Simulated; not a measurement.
# H4P2C8Cs2, r2SCAN: a self-consistent calculation at fixed positions

Program: an electronic-structure code (development build), plane waves with its own PAW datasets. The cell is a known structure type with other elements put in, then strained and with its atoms displaced. It was generated, and needn't be a real material.

## Input

Lengths are in Å, energies in eV and positions fractional. Keys for the starting density, mixing and convergence are left out.

```yaml
crystal:
  lattice:
    - [7.846966, 0.203068, 0.120343]
    - [0.163667, 6.555013, 0.169958]
    - [-1.405129, 0.085861, 4.66105]
  atoms:
    - { symbol: H, position: [0.34087, 0.742285, 0.158646] }
    - { symbol: H, position: [0.642595, 0.24781, 0.833072] }
    - { symbol: P, position: [0.225781, 0.759706, 0.537504] }
    - { symbol: P, position: [0.773551, 0.263407, 0.467676] }
    - { symbol: H, position: [0.988655, 0.488097, 0.528438] }
    - { symbol: H, position: [0.990711, 0.999089, 0.478115] }
    - { symbol: C, position: [0.3348, 0.743279, 0.847019] }
    - { symbol: C, position: [0.669964, 0.24714, 0.161678] }
    - { symbol: C, position: [0.404313, 0.748184, 0.412612] }
    - { symbol: C, position: [0.603242, 0.253584, 0.622529] }
    - { symbol: Cs, position: [0.245757, 0.248188, 0.027851] }
    - { symbol: Cs, position: [0.720898, 0.727146, 0.957388] }
    - { symbol: C, position: [0.126213, 0.946671, 0.410404] }
    - { symbol: C, position: [0.87668, 0.432734, 0.602383] }
    - { symbol: C, position: [0.129021, 0.547295, 0.405769] }
    - { symbol: C, position: [0.869205, 0.050223, 0.547045] }
kpoints:
  mp_grid: { grid: [3, 3, 4], shift: [0.5, 0.0, 0.5] }
magnetization:
  spin_polarized: false
scf:
  occupations: { method: methfessel_paxton, width: 0.1349 }
  lower_state_search: "off"
hamiltonian:
  pseudopotentials: { kind: paw }
  xc: r2scan
basis:
  ecutwfc: 500
```

## Result

- Free energy: -14932.1817 eV per cell, -933.2614 eV per atom (its zero depends on the PAW datasets)
- Energy extrapolated to zero smearing: -14932.1834 eV per cell
- Valence electrons: 64
- k-points at the start of the run: 18
- Spin: not polarised

Electrons near each atom are the smooth valence density's integral over a sphere (radii in Å: H 0.66, P 1.39, C 1.06, Cs 1.40). The spheres may overlap, only waves up to 11 Å⁻¹ are summed, and the values aren't ionic charges.

| Atom | Electrons |
|---|---|
| H 1 | 0.76 |
| H 2 | 1.02 |
| P 3 | 8.03 |
| P 4 | 8.25 |
| H 5 | 0.88 |
| H 6 | 0.95 |
| C 7 | 3.90 |
| C 8 | 3.88 |
| C 9 | 3.79 |
| C 10 | 3.95 |
| Cs 11 | 6.71 |
| Cs 12 | 6.71 |
| C 13 | 4.18 |
| C 14 | 4.27 |
| C 15 | 3.64 |
| C 16 | 4.06 |

Long-wave Fourier components of the smooth valence density, as the integral over the cell of the density times exp(-iG·r), in electrons:

| h k l | d, Å | Re | Im |
|---|---|---|---|
| 1 0 0 | 7.537 | 1.46 | 0.12 |
| 0 1 0 | 6.542 | -1.13 | -0.51 |
| 1 1 0 | 5.103 | 9.56 | -2.64 |
| 1 -1 0 | 4.793 | -8.92 | 0.61 |
| 0 0 1 | 4.677 | -8.92 | 0.48 |
| 1 0 -1 | 4.580 | -4.62 | 0.62 |
| 0 1 1 | 3.901 | -2.31 | -1.22 |
| 1 -1 -1 | 3.773 | 14.2 | 0.44 |
| 2 0 0 | 3.768 | -13.7 | -1.64 |
| 1 1 -1 | 3.731 | -16.1 | -0.12 |
| 0 1 -1 | 3.716 | 0.07 | 1.29 |
| 1 0 1 | 3.559 | -11.1 | -1.40 |
| 2 0 -1 | 3.433 | -2.36 | -2.01 |
| 2 1 0 | 3.358 | -4.37 | 0.31 |

This state isn't known to be the ground state.
